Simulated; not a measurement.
# Pd2Si2Na2, a composed functional +U: a self-consistent calculation at fixed positions

Program: an electronic-structure code (development build), plane waves with its own PAW datasets. The cell is a known structure type with other elements put in, then strained and with its atoms displaced. It was generated, and needn't be a real material.

## Input

Lengths are in Å, energies in eV and positions fractional. Keys for the starting density, mixing and convergence are left out.

```yaml
crystal:
  lattice:
    - [4.235605, -0.038199, -0.116366]
    - [-0.038199, 4.324186, -0.036984]
    - [-0.207657, -0.065999, 7.258216]
  atoms:
    - { symbol: Pd, position: [0.752927, 0.252556, 0.99682] }
    - { symbol: Pd, position: [0.244118, 0.763522, 0.006728] }
    - { symbol: Si, position: [0.267311, 0.285252, 0.23107] }
    - { symbol: Si, position: [0.747726, 0.730347, 0.78634] }
    - { symbol: Na, position: [0.255451, 0.246757, 0.616073] }
    - { symbol: Na, position: [0.758698, 0.764984, 0.39061] }
kpoints:
  mp_grid: { grid: [4, 4, 3], shift: [0.0, 0.0, 0.0] }
magnetization:
  spin_polarized: false
scf:
  occupations: { method: fermi_dirac }
  lower_state_search: "off"
hamiltonian:
  pseudopotentials: { kind: paw }
  xc: { exchange: { pbe: 0.37, rpbe: 0.63 }, correlation: pbe }
  hubbard:
    projectors: all-electron-ortho-atomic
    sites: [{ species: Pd, l: d, u_eff: 2.26 }]
basis:
  ecutwfc: 420
```

## Result

- Free energy: -18206.4869 eV per cell, -3034.4145 eV per atom (its zero depends on the PAW datasets)
- Energy extrapolated to zero smearing: -18206.4190 eV per cell
- Valence electrons: 62
- k-points at the start of the run: 26
- Spin: not polarised

Electrons near each atom are the smooth valence density's integral over a sphere (radii in Å: Pd 1.40, Si 1.40, Na 1.40). The spheres may overlap, only waves up to 11 Å⁻¹ are summed, and the values aren't ionic charges.

| Atom | Electrons |
|---|---|
| Pd 1 | 17.19 |
| Pd 2 | 17.19 |
| Si 3 | 2.97 |
| Si 4 | 3.03 |
| Na 5 | 8.27 |
| Na 6 | 8.27 |

Eigenvalues of the Hubbard occupation matrices (for one spin):

- Pd 1 4d: 0.92 0.92 0.94 0.95 0.96
- Pd 2 4d: 0.92 0.92 0.94 0.95 0.96

Long-wave Fourier components of the smooth valence density, as its integral over the cell times exp(-iG·r), in electrons:

| h k l | d, Å | Re | Im |
|---|---|---|---|
| 0 0 1 | 7.249 | 21.7 | -0.17 |
| 0 1 0 | 4.323 | 1.08 | -0.05 |
| 1 0 0 | 4.230 | 0.67 | 0.01 |
| 1 0 -1 | 3.746 | -4.52 | 0.28 |
| 0 1 -1 | 3.743 | -6.66 | 0.17 |
| 0 1 1 | 3.683 | 7.16 | -0.27 |
| 0 0 2 | 3.624 | 25.5 | -0.33 |
| 1 0 1 | 3.567 | 5.96 | -0.28 |
| 1 -1 0 | 3.052 | -8.02 | -1.52 |
| 1 1 0 | 2.996 | 8.08 | 0.31 |
| 1 -1 -1 | 2.841 | -32.3 | -1.72 |
| 1 0 -2 | 2.832 | 15.3 | 0.06 |
| 1 1 -1 | 2.821 | 30.8 | -1.19 |
| 0 1 -2 | 2.803 | 12.8 | 0.12 |

This state isn't known to be the ground state.
